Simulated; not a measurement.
# Ba2CoClO2, HSE06: a self-consistent calculation at fixed positions

Program: an electronic-structure code (development build), plane waves with its own PAW datasets. The cell is a known structure type with other elements put in, at an estimated volume. It was generated, and needn't be a real material.

## Input

Lengths are in Å, energies in eV and positions fractional. Keys for the starting density, mixing and convergence are left out.

```yaml
crystal:
  lattice:
    - [2.140257, 3.707032, 0.0]
    - [-2.140257, 3.707032, 0.0]
    - [0.0, -2.471355, 9.560215]
  atoms:
    - { symbol: Ba, position: [0.255, 0.255, 0.765], spin: 0.0 }
    - { symbol: Ba, position: [0.745, 0.745, 0.235], spin: 0.0 }
    - { symbol: Co, position: [0.5, 0.5, 0.5], spin: 3.0 }
    - { symbol: Cl, position: [0.0, 0.0, 0.0], spin: 0.0 }
    - { symbol: O, position: [0.437, 0.437, 0.311], spin: 0.0 }
    - { symbol: O, position: [0.563, 0.563, 0.689], spin: 0.0 }
kpoints:
  mp_grid: { grid: [5, 5, 2], shift: [0, 0, 0] }
magnetization:
  spin_polarized: true
scf:
  occupations: { method: fermi_dirac }
hamiltonian:
  pseudopotentials: { kind: paw }
  xc: hse06
basis:
  ecutwfc: 420
```

## Result

- Free energy: -19256.1756 eV per cell, -3209.3626 eV per atom (its zero depends on the PAW datasets)
- Energy extrapolated to zero smearing: -19256.1756 eV per cell
- Valence electrons: 56
- k-points at the start of the run: 18
- Spin: collinear
- Total spin moment of the cell: about 2.0 μB

Electrons near each atom are the smooth valence density's integral over a sphere (radii in Å: Ba 1.40, Co 1.39, Cl 1.28, O 0.95). The spheres may overlap, only waves up to 11 Å⁻¹ are summed, and the values aren't ionic charges. The spin moments are the program's own, from other spheres that don't overlap.

| Atom | Electrons | Spin moment, μB |
|---|---|---|
| Ba 1 | 7.39 | 0.00 |
| Ba 2 | 7.39 | 0.00 |
| Co 3 | 17.01 | 1.83 |
| Cl 4 | 6.25 | 0.00 |
| O 5 | 5.71 | 0.05 |
| O 6 | 5.71 | 0.05 |

Long-wave Fourier components of the smooth valence density, as its integral over the cell times exp(-iG·r), in electrons:

| h k l | d, Å | Re | Im |
|---|---|---|---|
| 0 0 1 | 9.560 | -12.6 | 0.00 |
| 0 0 2 | 4.780 | 0.08 | 0.00 |
| 1 0 0 | 3.676 | -18.9 | 0.00 |
| 1 1 -1 | 3.676 | -18.9 | 0.00 |
| 0 1 0 | 3.676 | -18.9 | 0.00 |
| 1 0 -1 | 3.589 | 15.9 | 0.00 |
| 1 1 0 | 3.589 | 15.9 | 0.00 |
| 0 1 -1 | 3.589 | 15.9 | 0.00 |
| 1 0 1 | 3.293 | 25.0 | 0.00 |
| 1 1 -2 | 3.293 | 25.0 | 0.00 |
| 0 1 1 | 3.293 | 25.0 | 0.00 |
| 0 0 3 | 3.187 | -2.65 | 0.00 |
| 1 0 -2 | 3.113 | -6.35 | 0.00 |
| 1 1 1 | 3.113 | -6.35 | 0.00 |

This state isn't known to be the ground state. A hybrid can settle in a wrong state on a partly filled d or f shell, so these values are doubtful.
